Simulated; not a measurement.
# Cu2Na2Te2Pd2Ga4Tm2, r2SCAN: a self-consistent calculation at fixed positions

Program: an electronic-structure code (development build), plane waves with its own PAW datasets. The cell is a stack of two films. It was generated, and needn't be a real material.

## Input

Lengths are in Å, energies in eV and positions fractional. Keys for the starting density, mixing and convergence are left out.

```yaml
crystal:
  lattice:
    - [4.39088, -0.019901, -0.047566]
    - [0.031179, -6.895097, 0.060237]
    - [-0.109089, -0.088175, 10.134793]
  atoms:
    - { symbol: Cu, position: [0.464744, 0.934091, 0.333508] }
    - { symbol: Cu, position: [0.98757, 0.915091, 0.145979] }
    - { symbol: Na, position: [0.970074, 0.567764, 0.34075] }
    - { symbol: Na, position: [0.48099, 0.252852, 0.096125] }
    - { symbol: Te, position: [0.984118, 0.131618, 0.34147] }
    - { symbol: Te, position: [0.486718, 0.684696, 0.120111] }
    - { symbol: Pd, position: [0.477263, 0.747506, 0.666999] }
    - { symbol: Pd, position: [0.95026, 0.236155, 0.75594] }
    - { symbol: Ga, position: [0.997689, 0.933898, 0.602285] }
    - { symbol: Ga, position: [0.472013, 0.416291, 0.818283] }
    - { symbol: Ga, position: [0.481393, 0.059125, 0.830056] }
    - { symbol: Ga, position: [0.99265, 0.557009, 0.608132] }
    - { symbol: Tm, position: [0.992263, 0.75072, 0.871239] }
    - { symbol: Tm, position: [0.476732, 0.243262, 0.566396] }
kpoints:
  mp_grid: { grid: [4, 3, 2], shift: [0.5, 0.0, 0.5] }
magnetization:
  spin_polarized: false
scf:
  occupations: { method: fermi_dirac }
  lower_state_search: standard
hamiltonian:
  pseudopotentials: { kind: paw }
  xc: r2scan
basis:
  ecutwfc: 500
```

## Result

- Free energy: -85211.9786 eV per cell, -6086.5699 eV per atom (its zero depends on the PAW datasets)
- Energy extrapolated to zero smearing: -85211.6212 eV per cell
- Valence electrons: 222
- k-points at the start of the run: 12
- Spin: not polarised

Electrons near each atom are the smooth valence density's integral over a sphere (radii in Å: Cu 1.40, Na 1.40, Te 1.40, Pd 1.40, Ga 1.40, Tm 1.40). The spheres may overlap, only waves up to 11 Å⁻¹ are summed, and the values aren't ionic charges.

| Atom | Electrons |
|---|---|
| Cu 1 | 18.43 |
| Cu 2 | 18.46 |
| Na 3 | 8.31 |
| Na 4 | 8.27 |
| Te 5 | 14.30 |
| Te 6 | 14.14 |
| Pd 7 | 17.40 |
| Pd 8 | 17.50 |
| Ga 9 | 12.12 |
| Ga 10 | 12.15 |
| Ga 11 | 12.14 |
| Ga 12 | 12.16 |
| Tm 13 | 20.86 |
| Tm 14 | 20.95 |

Long-wave Fourier components of the smooth valence density, as its integral over the cell times exp(-iG·r), in electrons:

| h k l | d, Å | Re | Im |
|---|---|---|---|
| 0 0 1 | 10.132 | -14.2 | 28.9 |
| 0 1 0 | 6.894 | 30.8 | 12.8 |
| 0 1 1 | 5.747 | 7.37 | -1.60 |
| 0 1 -1 | 5.654 | -14.2 | 42.5 |
| 0 0 2 | 5.066 | -36.6 | -13.9 |
| 1 0 0 | 4.390 | 0.04 | -3.57 |
| 0 1 2 | 4.117 | -3.52 | 3.09 |
| 1 0 -1 | 4.060 | 4.61 | 3.45 |
| 0 1 -2 | 4.048 | -18.6 | -10.8 |
| 1 0 1 | 3.997 | 2.77 | 0.74 |
| 1 1 0 | 3.719 | 6.84 | 16.6 |
| 1 -1 0 | 3.687 | 2.47 | -20.3 |
| 1 1 -1 | 3.501 | 33.0 | 12.8 |
| 1 -1 -1 | 3.496 | 7.32 | -2.48 |

This state isn't known to be the ground state.
